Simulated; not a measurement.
# Ni8Sn2, PBE: a self-consistent calculation at fixed positions

Program: an electronic-structure code (development build), plane waves with its own PAW datasets. The cell is a known structure type with other elements put in, then strained and with its atoms displaced. It was generated, and needn't be a real material.

## Input

Lengths are in Å, energies in eV and positions fractional. Keys for the starting density, mixing and convergence are left out.

```yaml
crystal:
  lattice:
    - [6.415704, -0.085694, 0.214423]
    - [-0.085694, 6.364808, 0.063703]
    - [0.102181, 0.030357, 3.086399]
  atoms:
    - { symbol: Ni, position: [0.140923, 0.680499, 0.536768] }
    - { symbol: Ni, position: [0.335228, 0.165251, 0.509784] }
    - { symbol: Ni, position: [0.820461, 0.357759, 0.516297] }
    - { symbol: Ni, position: [0.661644, 0.838514, 0.535377] }
    - { symbol: Sn, position: [0.001309, 0.014375, 0.008935] }
    - { symbol: Sn, position: [0.507425, 0.504978, 0.998276] }
    - { symbol: Ni, position: [0.366845, 0.886513, 0.973419] }
    - { symbol: Ni, position: [0.127951, 0.375611, 0.005556] }
    - { symbol: Ni, position: [0.610802, 0.159904, 0.991924] }
    - { symbol: Ni, position: [0.862217, 0.629359, 0.995383] }
kpoints:
  mp_grid: { grid: [3, 3, 6], shift: [0.0, 0.5, 0.5] }
magnetization:
  spin_polarized: false
scf:
  occupations: { method: fermi_dirac }
  lower_state_search: "off"
hamiltonian:
  pseudopotentials: { kind: paw }
  xc: pbe
basis:
  ecutwfc: 420
```

## Result

- Free energy: -58764.2036 eV per cell, -5876.4204 eV per atom (its zero depends on the PAW datasets)
- Energy extrapolated to zero smearing: -58763.9777 eV per cell
- Valence electrons: 172
- k-points at the start of the run: 27
- Spin: not polarised

Electrons near each atom are the smooth valence density's integral over a sphere (radii in Å: Ni 1.38, Sn 1.40). The spheres may overlap, only waves up to 11 Å⁻¹ are summed, and the values aren't ionic charges.

| Atom | Electrons |
|---|---|
| Ni 1 | 17.80 |
| Ni 2 | 17.92 |
| Ni 3 | 17.93 |
| Ni 4 | 17.74 |
| Sn 5 | 12.47 |
| Sn 6 | 12.61 |
| Ni 7 | 18.06 |
| Ni 8 | 17.97 |
| Ni 9 | 18.14 |
| Ni 10 | 18.21 |

Long-wave Fourier components of the smooth valence density, as its integral over the cell times exp(-iG·r), in electrons:

| h k l | d, Å | Re | Im |
|---|---|---|---|
| 1 0 0 | 6.403 | -1.19 | 1.47 |
| 0 1 0 | 6.362 | -2.04 | -1.62 |
| 1 -1 0 | 4.577 | -23.5 | -13.2 |
| 1 1 0 | 4.452 | -26.4 | -2.41 |
| 2 0 0 | 3.202 | -9.26 | -4.15 |
| 0 2 0 | 3.181 | -12.7 | 2.40 |
| 0 0 1 | 3.081 | 17.3 | 11.0 |
| 2 -1 0 | 2.892 | 0.72 | 2.64 |
| 1 -2 0 | 2.881 | 4.90 | 0.30 |
| 1 0 1 | 2.852 | -1.49 | -3.95 |
| 2 1 0 | 2.829 | 3.48 | 2.77 |
| 1 2 0 | 2.818 | -0.25 | -1.91 |
| 0 1 1 | 2.796 | -6.36 | -2.38 |
| 0 1 -1 | 2.750 | 3.54 | -5.11 |

This state isn't known to be the ground state.
